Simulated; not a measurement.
# CoS4Ta2, RPBE: a self-consistent calculation at fixed positions

Program: an electronic-structure code (development build), plane waves with its own PAW datasets. The cell is a known structure type with other elements put in, at an estimated volume. It was generated, and needn't be a real material.

## Input

Lengths are in Å, energies in eV and positions fractional. Keys for the starting density, mixing and convergence are left out.

```yaml
crystal:
  lattice:
    - [0.0, 3.342374, 0.0]
    - [3.768386, -1.671187, 5.2651]
    - [2.907692, 0.0, -5.2651]
  atoms:
    - { symbol: Co, position: [0.0, 0.0, 0.0] }
    - { symbol: S, position: [0.3622, 0.7244, 0.0228] }
    - { symbol: S, position: [0.6378, 0.2756, 0.9772] }
    - { symbol: S, position: [0.1045, 0.209, 0.4411] }
    - { symbol: S, position: [0.8955, 0.791, 0.5589] }
    - { symbol: Ta, position: [0.2569, 0.5138, 0.3095] }
    - { symbol: Ta, position: [0.7431, 0.4862, 0.6905] }
kpoints:
  mp_grid: { grid: [6, 3, 4], shift: [0.0, 0.5, 0.5] }
magnetization:
  spin_polarized: false
scf:
  occupations: { method: gaussian, width: 0.0315 }
  lower_state_search: "off"
hamiltonian:
  pseudopotentials: { kind: paw }
  xc: rpbe
basis:
  ecutwfc: 420
```

## Result

- Free energy: -28647.9140 eV per cell, -4092.5591 eV per atom (its zero depends on the PAW datasets)
- Energy extrapolated to zero smearing: -28647.9126 eV per cell
- Valence electrons: 67
- k-points at the start of the run: 36
- Spin: not polarised

Electrons near each atom are the smooth valence density's integral over a sphere (radii in Å: Co 1.39, S 1.32, Ta 1.40). The spheres may overlap, only waves up to 11 Å⁻¹ are summed, and the values aren't ionic charges.

| Atom | Electrons |
|---|---|
| Co 1 | 16.55 |
| S 2 | 5.49 |
| S 3 | 5.49 |
| S 4 | 5.61 |
| S 5 | 5.61 |
| Ta 6 | 11.41 |
| Ta 7 | 11.41 |

Long-wave Fourier components of the smooth valence density, as its integral over the cell times exp(-iG·r), in electrons:

| h k l | d, Å | Re | Im |
|---|---|---|---|
| 0 1 0 | 5.844 | -4.66 | 0.00 |
| 0 0 1 | 5.429 | 8.26 | 0.00 |
| 0 1 -1 | 5.265 | 19.3 | 0.00 |
| 0 1 1 | 3.327 | 16.1 | 0.00 |
| 0 2 -1 | 3.215 | 10.7 | 0.00 |
| 1 0 0 | 3.214 | 13.2 | 0.00 |
| 1 -1 0 | 3.214 | 13.2 | 0.00 |
| 0 1 -2 | 3.005 | 18.1 | 0.00 |
| 0 2 0 | 2.922 | 15.8 | 0.00 |
| 1 0 -1 | 2.921 | 19.1 | 0.00 |
| 1 -1 1 | 2.921 | 19.1 | 0.00 |
| 0 0 2 | 2.714 | 10.9 | 0.00 |
| 0 2 -2 | 2.633 | -4.62 | 0.00 |
| 1 0 1 | 2.632 | -5.24 | 0.00 |

This state isn't known to be the ground state.
